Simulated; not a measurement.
# Eu3Ga4Ni4, PBE: a self-consistent calculation at fixed positions

Program: an electronic-structure code (development build), plane waves with its own PAW datasets. The cell is a slab in vacuum. It was generated, and needn't be a real material.

## Input

Lengths are in Å, energies in eV and positions fractional. Keys for the starting density, mixing and convergence are left out.

```yaml
crystal:
  lattice:
    - [6.28822, 0.0, 0.0]
    - [-2.333069, -6.008722, 0.0]
    - [0.0, 0.0, 12.663708]
  atoms:
    - { symbol: Eu, position: [0.671886, 0.657014, 0.131587] }
    - { symbol: Eu, position: [0.450932, 0.923548, 0.352077] }
    - { symbol: Eu, position: [0.884552, 0.38713, 0.336098] }
    - { symbol: Ga, position: [0.464127, 0.454325, 0.384725] }
    - { symbol: Ga, position: [0.982664, 0.971133, 0.321969] }
    - { symbol: Ga, position: [0.589686, 0.18258, 0.140779] }
    - { symbol: Ga, position: [0.18222, 0.579658, 0.135562] }
    - { symbol: Ni, position: [0.302341, 0.277061, 0.247228] }
    - { symbol: Ni, position: [0.26976, 0.314767, 0.048967] }
    - { symbol: Ni, position: [0.916374, 0.179658, 0.141353] }
    - { symbol: Ni, position: [0.17923, 0.951462, 0.12304] }
kpoints:
  mp_grid: { grid: [3, 3, 1], shift: [0.5, 0.5, 0.0] }
magnetization:
  spin_polarized: false
scf:
  occupations: { method: fermi_dirac }
  lower_state_search: "off"
hamiltonian:
  pseudopotentials: { kind: paw }
  xc: pbe
basis:
  ecutwfc: 420
```

## Result

- Free energy: -64769.2526 eV per cell, -5888.1139 eV per atom (its zero depends on the PAW datasets)
- Energy extrapolated to zero smearing: -64767.8890 eV per cell
- Valence electrons: 175
- k-points at the start of the run: 5
- Spin: not polarised

Electrons near each atom are the smooth valence density's integral over a sphere (radii in Å: Eu 1.40, Ga 1.40, Ni 1.38). The spheres may overlap, only waves up to 11 Å⁻¹ are summed, and the values aren't ionic charges.

| Atom | Electrons |
|---|---|
| Eu 1 | 14.75 |
| Eu 2 | 14.76 |
| Eu 3 | 14.83 |
| Ga 4 | 12.13 |
| Ga 5 | 11.96 |
| Ga 6 | 12.44 |
| Ga 7 | 12.17 |
| Ni 8 | 17.94 |
| Ni 9 | 17.59 |
| Ni 10 | 17.90 |
| Ni 11 | 17.55 |

Long-wave Fourier components of the smooth valence density, as its integral over the cell times exp(-iG·r), in electrons:

| h k l | d, Å | Re | Im |
|---|---|---|---|
| 0 0 1 | 12.664 | 35.3 | -127 |
| 0 0 2 | 6.332 | -28.3 | -33.5 |
| 0 1 0 | 6.009 | 2.39 | -39.0 |
| 1 0 0 | 5.862 | -0.28 | -27.0 |
| 0 1 1 | 5.429 | -25.1 | -19.2 |
| 0 1 -1 | 5.429 | 29.3 | -7.58 |
| 1 0 1 | 5.320 | -4.10 | -19.3 |
| 1 0 -1 | 5.320 | 25.1 | -14.4 |
| 1 -1 0 | 5.253 | 23.4 | 1.92 |
| 1 -1 1 | 4.852 | 13.7 | -10.2 |
| 1 -1 -1 | 4.852 | 13.8 | 14.8 |
| 0 1 2 | 4.359 | -17.9 | 2.23 |
| 0 1 -2 | 4.359 | -0.05 | 13.2 |
| 1 0 2 | 4.301 | -17.5 | -17.8 |

This state isn't known to be the ground state.
